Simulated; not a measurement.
# Mg10In4, RPBE: a self-consistent calculation at fixed positions

Program: an electronic-structure code (development build), plane waves with its own PAW datasets. The cell is a known structure type with other elements put in, at an estimated volume. It was generated, and needn't be a real material.

## Input

Lengths are in Å, energies in eV and positions fractional. Keys for the starting density, mixing and convergence are left out.

```yaml
crystal:
  lattice:
    - [0.0, 0.0, 6.298975]
    - [7.171624, -3.671089, 3.149487]
    - [7.171624, 3.671089, -3.149487]
  atoms:
    - { symbol: Mg, position: [0.25, 0.26, 0.26] }
    - { symbol: Mg, position: [0.25, 0.74, 0.74] }
    - { symbol: Mg, position: [0.75, 0.74, 0.74] }
    - { symbol: Mg, position: [0.75, 0.26, 0.26] }
    - { symbol: Mg, position: [0.25, 0.5, 0.5] }
    - { symbol: Mg, position: [0.75, 0.5, 0.5] }
    - { symbol: In, position: [0.755, 0.367, 0.877] }
    - { symbol: In, position: [0.245, 0.633, 0.123] }
    - { symbol: In, position: [0.745, 0.877, 0.367] }
    - { symbol: In, position: [0.255, 0.123, 0.633] }
    - { symbol: Mg, position: [0.155, 0.922, 0.232] }
    - { symbol: Mg, position: [0.845, 0.078, 0.768] }
    - { symbol: Mg, position: [0.345, 0.232, 0.922] }
    - { symbol: Mg, position: [0.655, 0.768, 0.078] }
kpoints:
  mp_grid: { grid: [4, 3, 3], shift: [0.0, 0.5, 0.5] }
magnetization:
  spin_polarized: false
scf:
  occupations: { method: fermi_dirac, width: 0.02 }
  lower_state_search: "off"
hamiltonian:
  pseudopotentials: { kind: paw }
  xc: rpbe
basis:
  ecutwfc: 420
```

## Result

- Free energy: -41691.9861 eV per cell, -2977.9990 eV per atom (its zero depends on the PAW datasets)
- Energy extrapolated to zero smearing: -41691.9824 eV per cell
- Valence electrons: 152
- k-points at the start of the run: 14
- Spin: not polarised

Electrons near each atom are the smooth valence density's integral over a sphere (radii in Å: Mg 1.40, In 1.40). The spheres may overlap, only waves up to 11 Å⁻¹ are summed, and the values aren't ionic charges.

| Atom | Electrons |
|---|---|
| Mg 1 | 8.83 |
| Mg 2 | 8.83 |
| Mg 3 | 8.83 |
| Mg 4 | 8.83 |
| Mg 5 | 8.89 |
| Mg 6 | 8.89 |
| In 7 | 11.55 |
| In 8 | 11.55 |
| In 9 | 11.55 |
| In 10 | 11.55 |
| Mg 11 | 8.82 |
| Mg 12 | 8.82 |
| Mg 13 | 8.82 |
| Mg 14 | 8.82 |

Long-wave Fourier components of the smooth valence density, as the integral over the cell of the density times exp(-iG·r), in electrons:

| h k l | d, Å | Re | Im |
|---|---|---|---|
| 0 1 1 | 7.172 | 4.53 | 0.00 |
| 0 1 0 | 6.536 | -1.34 | 0.00 |
| 0 0 1 | 6.536 | -1.34 | 0.00 |
| 0 1 2 | 4.006 | -8.57 | 0.00 |
| 0 2 1 | 4.006 | -8.57 | 0.00 |
| 1 0 -2 | 3.978 | 15.8 | 0.00 |
| 1 1 1 | 3.978 | 15.8 | 0.00 |
| 1 2 0 | 3.978 | -15.8 | 0.00 |
| 1 -1 -1 | 3.978 | -15.8 | 0.00 |
| 0 1 -1 | 3.671 | -0.61 | 0.00 |
| 0 2 2 | 3.586 | -0.85 | 0.00 |
| 0 2 0 | 3.268 | -21.8 | 0.00 |
| 0 0 2 | 3.268 | -21.8 | 0.00 |
| 2 1 -1 | 3.150 | 17.1 | 0.00 |

This state isn't known to be the ground state.
